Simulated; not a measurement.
# Nb2O8Ho2, a composed functional: a self-consistent calculation at fixed positions

Program: an electronic-structure code (development build), plane waves with its own PAW datasets. The cell is a known structure type with other elements put in, at an estimated volume. It was generated, and needn't be a real material.

## Input

Lengths are in Å, energies in eV and positions fractional. Keys for the starting density, mixing and convergence are left out.

```yaml
crystal:
  lattice:
    - [5.28765781, 0.0, 0.0]
    - [0.0, 5.43975674, 0.0]
    - [-0.5844952, 0.0, 5.06716488]
  atoms:
    - { symbol: Nb, position: [0.25, 0.3069, 0.0] }
    - { symbol: Nb, position: [0.75, 0.6931, 0.0] }
    - { symbol: O, position: [0.4965, 0.4348, 0.2688] }
    - { symbol: O, position: [0.0035, 0.4348, 0.7312] }
    - { symbol: O, position: [0.5035, 0.5652, 0.7312] }
    - { symbol: O, position: [0.9965, 0.5652, 0.2688] }
    - { symbol: O, position: [0.0997, 0.0868, 0.2534] }
    - { symbol: O, position: [0.4003, 0.0868, 0.7466] }
    - { symbol: O, position: [0.9003, 0.9132, 0.7466] }
    - { symbol: O, position: [0.5997, 0.9132, 0.2534] }
    - { symbol: Ho, position: [0.25, 0.7656, 0.5] }
    - { symbol: Ho, position: [0.75, 0.2344, 0.5] }
kpoints:
  mp_grid: { grid: [4, 4, 4], shift: [0.0, 0.0, 0.5] }
magnetization:
  spin_polarized: false
scf:
  occupations: { method: fermi_dirac }
  lower_state_search: standard
hamiltonian:
  pseudopotentials: { kind: paw }
  xc: { exchange: r2scan, correlation: pbe }
basis:
  ecutwfc: 500
```

## Result

- Free energy: -36342.1254 eV per cell, -3028.5104 eV per atom (its zero depends on the PAW datasets)
- Energy extrapolated to zero smearing: -36341.7707 eV per cell
- Valence electrons: 116
- k-points at the start of the run: 24
- Spin: not polarised

Electrons near each atom are the smooth valence density's integral over a sphere (radii in Å: Nb 1.40, O 0.95, Ho 1.40). The spheres may overlap, only waves up to 11 Å⁻¹ are summed, and the values aren't ionic charges.

| Atom | Electrons |
|---|---|
| Nb 1 | 11.74 |
| Nb 2 | 11.74 |
| O 3 | 5.88 |
| O 4 | 5.88 |
| O 5 | 5.88 |
| O 6 | 5.88 |
| O 7 | 5.73 |
| O 8 | 5.73 |
| O 9 | 5.73 |
| O 10 | 5.73 |
| Ho 11 | 19.25 |
| Ho 12 | 19.25 |

Long-wave Fourier components of the smooth valence density, as the integral over the cell of the density times exp(-iG·r), in electrons:

| h k l | d, Å | Re | Im |
|---|---|---|---|
| 0 1 0 | 5.440 | -4.74 | 0.00 |
| 0 0 1 | 5.067 | -18.4 | 0.00 |
| 1 1 0 | 3.779 | 8.96 | 0.00 |
| 1 -1 0 | 3.779 | -8.96 | 0.00 |
| 0 1 1 | 3.708 | -6.66 | 0.00 |
| 0 1 -1 | 3.708 | -6.66 | 0.00 |
| 1 1 -1 | 3.156 | -40.1 | 0.00 |
| 1 -1 -1 | 3.156 | 40.1 | 0.00 |
| 1 1 1 | 2.916 | -38.6 | 0.00 |
| 1 -1 1 | 2.916 | 38.6 | 0.00 |
| 0 2 0 | 2.720 | -14.2 | 0.00 |
| 2 0 0 | 2.626 | -14.1 | 0.00 |
| 0 0 2 | 2.534 | 2.82 | 0.00 |
| 2 0 -1 | 2.449 | 25.0 | 0.00 |

This state isn't known to be the ground state. Spin polarisation was switched off, and a magnetic state may lie much lower.
